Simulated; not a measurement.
# Ba2CaWO6, a composed functional: a self-consistent calculation at fixed positions

Program: an electronic-structure code (development build), plane waves with its own PAW datasets. The cell is strained, with displaced atoms. It was generated, and needn't be a real material.

## Input

Lengths are in Å, energies in eV and positions fractional. Keys for the starting density, mixing and convergence are left out.

```yaml
crystal:
  lattice:
    - [-0.041228, 5.917724, -0.055329]
    - [5.922029, -0.041228, 0.040936]
    - [2.911438, 2.977394, -4.1657]
  atoms:
    - { symbol: Ba, position: [0.774462, 0.230274, 0.498443] }
    - { symbol: Ba, position: [0.254069, 0.738258, 0.511321] }
    - { symbol: Ca, position: [0.997561, 0.019238, 0.972716] }
    - { symbol: W, position: [0.482164, 0.48578, 0.010085] }
    - { symbol: O, position: [0.266448, 0.246774, 0.494098] }
    - { symbol: O, position: [0.716644, 0.714686, 0.540255] }
    - { symbol: O, position: [0.267096, 0.280985, 0.98731] }
    - { symbol: O, position: [0.266141, 0.720805, 0.001705] }
    - { symbol: O, position: [0.729038, 0.71225, 0.02216] }
    - { symbol: O, position: [0.679455, 0.270692, 0.005246] }
kpoints:
  mp_grid: { grid: [4, 4, 4], shift: [0.5, 0.5, 0.0] }
magnetization:
  spin_polarized: false
scf:
  occupations: { method: fermi_dirac, width: 0.1295 }
  lower_state_search: "off"
hamiltonian:
  pseudopotentials: { kind: paw }
  xc: { exchange: r2scan, correlation: pbe }
basis:
  ecutwfc: 500
```

## Result

- Free energy: -27570.3625 eV per cell, -2757.0362 eV per atom (its zero depends on the PAW datasets)
- Energy extrapolated to zero smearing: -27570.3625 eV per cell
- Valence electrons: 80
- k-points at the start of the run: 32
- Spin: not polarised

Electrons near each atom are the smooth valence density's integral over a sphere (radii in Å: Ba 1.40, Ca 1.40, W 1.40, O 0.95). The spheres may overlap, only waves up to 11 Å⁻¹ are summed, and the values aren't ionic charges.

| Atom | Electrons |
|---|---|
| Ba 1 | 7.36 |
| Ba 2 | 7.36 |
| Ca 3 | 8.94 |
| W 4 | 13.80 |
| O 5 | 5.80 |
| O 6 | 5.76 |
| O 7 | 5.85 |
| O 8 | 5.79 |
| O 9 | 5.75 |
| O 10 | 5.93 |

Long-wave Fourier components of the smooth valence density, as the integral over the cell of the density times exp(-iG·r), in electrons:

| h k l | d, Å | Re | Im |
|---|---|---|---|
| 1 0 1 | 4.864 | -5.85 | 0.51 |
| 0 1 0 | 4.855 | -7.56 | -1.90 |
| 0 1 1 | 4.792 | -6.92 | 0.17 |
| 1 0 0 | 4.779 | -7.70 | -1.70 |
| 1 -1 0 | 4.214 | 17.6 | 1.02 |
| 0 0 1 | 4.158 | 16.2 | 1.54 |
| 1 1 1 | 4.157 | 16.1 | 4.52 |
| 1 -1 1 | 2.994 | 10.8 | 0.19 |
| 0 2 1 | 2.961 | 10.9 | 2.35 |
| 2 0 1 | 2.958 | 11.4 | -1.57 |
| 1 1 2 | 2.945 | 9.78 | 3.51 |
| 1 1 0 | 2.934 | 10.5 | 0.82 |
| 1 -1 -1 | 2.926 | 11.0 | -2.14 |
| 2 -1 1 | 2.551 | 5.60 | 2.40 |

This state isn't known to be the ground state.
